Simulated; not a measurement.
# O9B3Ca2Na2, r2SCAN: a self-consistent calculation at fixed positions

Program: an electronic-structure code (development build), plane waves with its own PAW datasets. The cell is a known structure type with other elements put in, at an estimated volume. It was generated, and needn't be a real material.

## Input

Lengths are in Å, energies in eV and positions fractional. Keys for the starting density, mixing and convergence are left out.

```yaml
crystal:
  lattice:
    - [-4.958637, 0.0, 0.0]
    - [0.0, -5.519127, 3.553973]
    - [0.0, 5.519127, 3.553973]
  atoms:
    - { symbol: O, position: [0.5, 0.879, 0.2752] }
    - { symbol: O, position: [0.5, 0.2752, 0.879] }
    - { symbol: O, position: [0.2747, 0.87226, 0.56374] }
    - { symbol: O, position: [0.7253, 0.56374, 0.87226] }
    - { symbol: O, position: [0.7253, 0.87226, 0.56374] }
    - { symbol: O, position: [0.2747, 0.56374, 0.87226] }
    - { symbol: B, position: [0.5, 0.8768, 0.4672] }
    - { symbol: B, position: [0.5, 0.4672, 0.8768] }
    - { symbol: O, position: [0.0, 0.0437, 0.0437] }
    - { symbol: O, position: [0.0, 0.2116, 0.4142] }
    - { symbol: O, position: [0.0, 0.4142, 0.2116] }
    - { symbol: B, position: [0.0, 0.2273, 0.2273] }
    - { symbol: Ca, position: [0.0, 0.21475, 0.78111] }
    - { symbol: Ca, position: [0.0, 0.78111, 0.21475] }
    - { symbol: Na, position: [0.5, 0.9293, 0.9293] }
    - { symbol: Na, position: [0.0, 0.6154, 0.6154] }
kpoints:
  mp_grid: { grid: [4, 3, 3], shift: [0.5, 0.5, 0.5] }
magnetization:
  spin_polarized: false
scf:
  occupations: { method: fermi_dirac }
  lower_state_search: "off"
hamiltonian:
  pseudopotentials: { kind: paw }
  xc: r2scan
basis:
  ecutwfc: 500
```

## Result

- Free energy: -12219.2051 eV per cell, -763.7003 eV per atom (its zero depends on the PAW datasets)
- Energy extrapolated to zero smearing: -12219.0465 eV per cell
- Valence electrons: 101
- k-points at the start of the run: 8
- Spin: not polarised

Electrons near each atom are the smooth valence density's integral over a sphere (radii in Å: O 0.95, B 1.15, Ca 1.40, Na 1.40). The spheres may overlap, only waves up to 11 Å⁻¹ are summed, and the values aren't ionic charges.

| Atom | Electrons |
|---|---|
| O 1 | 5.90 |
| O 2 | 5.90 |
| O 3 | 5.89 |
| O 4 | 5.89 |
| O 5 | 5.89 |
| O 6 | 5.89 |
| B 7 | 6.72 |
| B 8 | 6.72 |
| O 9 | 5.90 |
| O 10 | 5.90 |
| O 11 | 5.90 |
| B 12 | 6.71 |
| Ca 13 | 8.45 |
| Ca 14 | 8.45 |
| Na 15 | 8.31 |
| Na 16 | 8.49 |

Long-wave Fourier components of the smooth valence density, as its integral over the cell times exp(-iG·r), in electrons:

| h k l | d, Å | Re | Im |
|---|---|---|---|
| 0 0 1 | 5.976 | 6.97 | 8.69 |
| 0 1 0 | 5.976 | 6.97 | 8.69 |
| 0 1 -1 | 5.519 | -8.21 | 0.00 |
| 1 0 0 | 4.959 | 15.4 | 0.00 |
| 1 0 1 | 3.816 | -9.41 | -9.82 |
| 1 0 -1 | 3.816 | -9.41 | 9.82 |
| 1 1 0 | 3.816 | -9.41 | -9.82 |
| 1 -1 0 | 3.816 | -9.41 | 9.82 |
| 1 1 -1 | 3.689 | 9.45 | 0.00 |
| 1 -1 1 | 3.689 | 9.45 | 0.00 |
| 0 1 1 | 3.554 | -0.48 | -15.5 |
| 0 1 -2 | 3.268 | -2.31 | 8.48 |
| 0 2 -1 | 3.268 | -2.31 | -8.48 |
| 0 0 2 | 2.988 | -1.32 | 7.57 |

This state isn't known to be the ground state.
